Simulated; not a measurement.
# MnNbF6, a composed functional: a self-consistent calculation at fixed positions

Program: an electronic-structure code (development build), plane waves with its own PAW datasets. The cell matches entry 1507759 of the Crystallography Open Database, at 1.015 times its volume per atom.

## Input

Lengths are in Å, energies in eV and positions fractional. Keys for the starting density, mixing and convergence are left out.

```yaml
crystal:
  lattice:
    - [5.411291, 0.0, 0.0]
    - [-2.705646, 4.686319, 0.0]
    - [0.0, -3.124209, 4.823104]
  atoms:
    - { symbol: Mn, position: [0.5, 0.0, 0.5] }
    - { symbol: Nb, position: [0.0, 0.0, 0.0] }
    - { symbol: F, position: [0.3427, 0.4819, 0.2427] }
    - { symbol: F, position: [0.7608, 0.1035, 0.2427] }
    - { symbol: F, position: [0.1392, 0.9, 0.2427] }
    - { symbol: F, position: [0.6573, 0.5181, 0.7573] }
    - { symbol: F, position: [0.2392, 0.8965, 0.7573] }
    - { symbol: F, position: [0.8608, 0.1, 0.7573] }
kpoints:
  mp_grid: { grid: [3, 3, 2], shift: [0, 0, 0] }
magnetization:
  spin_polarized: false
scf:
  occupations: { method: fermi_dirac, width: 0.1007 }
hamiltonian:
  pseudopotentials: { kind: paw }
  xc:
    exchange: pbe
    correlation: pbe
    exx: { coeff: 0.207, omega: 0.146 }
basis:
  ecutwfc: 420
```

## Result

The hybrid ran on the mesh above. Its free energy and density were then corrected to a 4×5×4 mesh, by adding the change that a PBE run showed between the two meshes.

- Free energy: -13303.3741 eV per cell, -1662.9218 eV per atom (its zero depends on the PAW datasets)
- Valence electrons: 70
- k-points at the start of the run: 10
- Spin: not polarised

Electrons near each atom are the smooth valence density's integral over a sphere (radii in Å: Mn 1.40, Nb 1.40, F 0.96). The spheres may overlap, only waves up to 11 Å⁻¹ are summed, and the values aren't ionic charges.

| Atom | Electrons |
|---|---|
| Mn 1 | 14.26 |
| Nb 2 | 11.64 |
| F 3 | 6.75 |
| F 4 | 6.75 |
| F 5 | 6.75 |
| F 6 | 6.75 |
| F 7 | 6.75 |
| F 8 | 6.75 |

Long-wave Fourier components of the smooth valence density, as the integral over the cell of the density times exp(-iG·r), in electrons:

| h k l | d, Å | Re | Im |
|---|---|---|---|
| 0 0 1 | 4.823 | -1.56 | 0.00 |
| 0 1 -1 | 4.458 | -1.41 | 0.00 |
| 1 0 0 | 4.458 | -1.40 | 0.00 |
| 1 -1 0 | 4.458 | -1.40 | 0.00 |
| 0 1 0 | 3.933 | 27.4 | 0.00 |
| 1 0 -1 | 3.933 | 27.4 | 0.00 |
| 1 -1 1 | 3.933 | 27.4 | 0.00 |
| 1 0 1 | 2.864 | 9.95 | 0.00 |
| 1 -1 -1 | 2.864 | 9.94 | 0.00 |
| 0 1 -2 | 2.864 | 9.94 | 0.00 |
| 2 -1 0 | 2.706 | 2.19 | 0.00 |
| 1 1 -1 | 2.706 | 2.19 | 0.00 |
| 1 -2 1 | 2.706 | 2.19 | 0.00 |
| 0 1 1 | 2.462 | -4.98 | 0.00 |

This state isn't known to be the ground state. Spin polarisation was switched off, and a magnetic state may lie much lower.
